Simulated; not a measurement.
# Se4Cr4, PBE: a self-consistent calculation at fixed positions

Program: an electronic-structure code (development build), plane waves with its own PAW datasets. The cell is strained, with displaced atoms. It was generated, and needn't be a real material.

## Input

Lengths are in Å, energies in eV and positions fractional. Keys for the starting density, mixing and convergence are left out.

```yaml
crystal:
  lattice:
    - [5.724216, 3.198806, 0.073782]
    - [-1.883108, 3.155567, -0.020529]
    - [1.997197, 3.182909, 5.936075]
  atoms:
    - { symbol: Se, position: [0.046608, 0.414484, 0.215459] }
    - { symbol: Se, position: [0.521085, 0.888756, 0.26403] }
    - { symbol: Se, position: [0.438409, 0.099382, 0.77819] }
    - { symbol: Se, position: [0.971464, 0.70332, 0.752468] }
    - { symbol: Cr, position: [0.012069, 0.01086, 0.996715] }
    - { symbol: Cr, position: [0.507513, 0.530982, 0.995117] }
    - { symbol: Cr, position: [0.243224, 0.263679, 0.512943] }
    - { symbol: Cr, position: [0.772131, 0.715044, 0.475338] }
kpoints:
  mp_grid: { grid: [3, 5, 3], shift: [0.5, 0.0, 0.0] }
magnetization:
  spin_polarized: false
scf:
  occupations: { method: fermi_dirac }
  lower_state_search: "off"
hamiltonian:
  pseudopotentials: { kind: paw }
  xc: pbe
basis:
  ecutwfc: 420
```

## Result

- Free energy: -35385.3820 eV per cell, -4423.1727 eV per atom (its zero depends on the PAW datasets)
- Energy extrapolated to zero smearing: -35385.0650 eV per cell
- Valence electrons: 120
- k-points at the start of the run: 23
- Spin: not polarised

Electrons near each atom are the smooth valence density's integral over a sphere (radii in Å: Se 1.40, Cr 1.40). The spheres may overlap, only waves up to 11 Å⁻¹ are summed, and the values aren't ionic charges.

| Atom | Electrons |
|---|---|
| Se 1 | 15.26 |
| Se 2 | 15.14 |
| Se 3 | 15.17 |
| Se 4 | 15.23 |
| Cr 5 | 13.52 |
| Cr 6 | 13.27 |
| Cr 7 | 13.33 |
| Cr 8 | 13.11 |

Long-wave Fourier components of the smooth valence density, as the integral over the cell of the density times exp(-iG·r), in electrons:

| h k l | d, Å | Re | Im |
|---|---|---|---|
| 0 0 1 | 5.908 | 4.76 | -0.11 |
| 1 0 1 | 5.787 | 3.35 | -0.67 |
| 1 0 0 | 5.676 | 2.56 | -5.51 |
| 0 1 0 | 3.518 | 2.19 | 7.12 |
| 0 1 1 | 3.497 | 1.43 | 5.75 |
| 1 0 2 | 3.410 | -3.29 | -7.22 |
| 1 0 -1 | 3.342 | -2.99 | -2.88 |
| 2 0 1 | 3.277 | 21.1 | -4.30 |
| 1 -1 0 | 3.243 | 15.9 | -5.04 |
| 1 1 1 | 3.166 | 13.4 | 2.67 |
| 0 0 2 | 2.954 | -4.72 | 3.76 |
| 2 0 2 | 2.893 | -39.8 | -2.52 |
| 1 -1 1 | 2.868 | 32.7 | 9.76 |
| 2 0 0 | 2.838 | 36.3 | 1.96 |

This state isn't known to be the ground state. Spin polarisation was switched off, and a magnetic state may lie much lower.
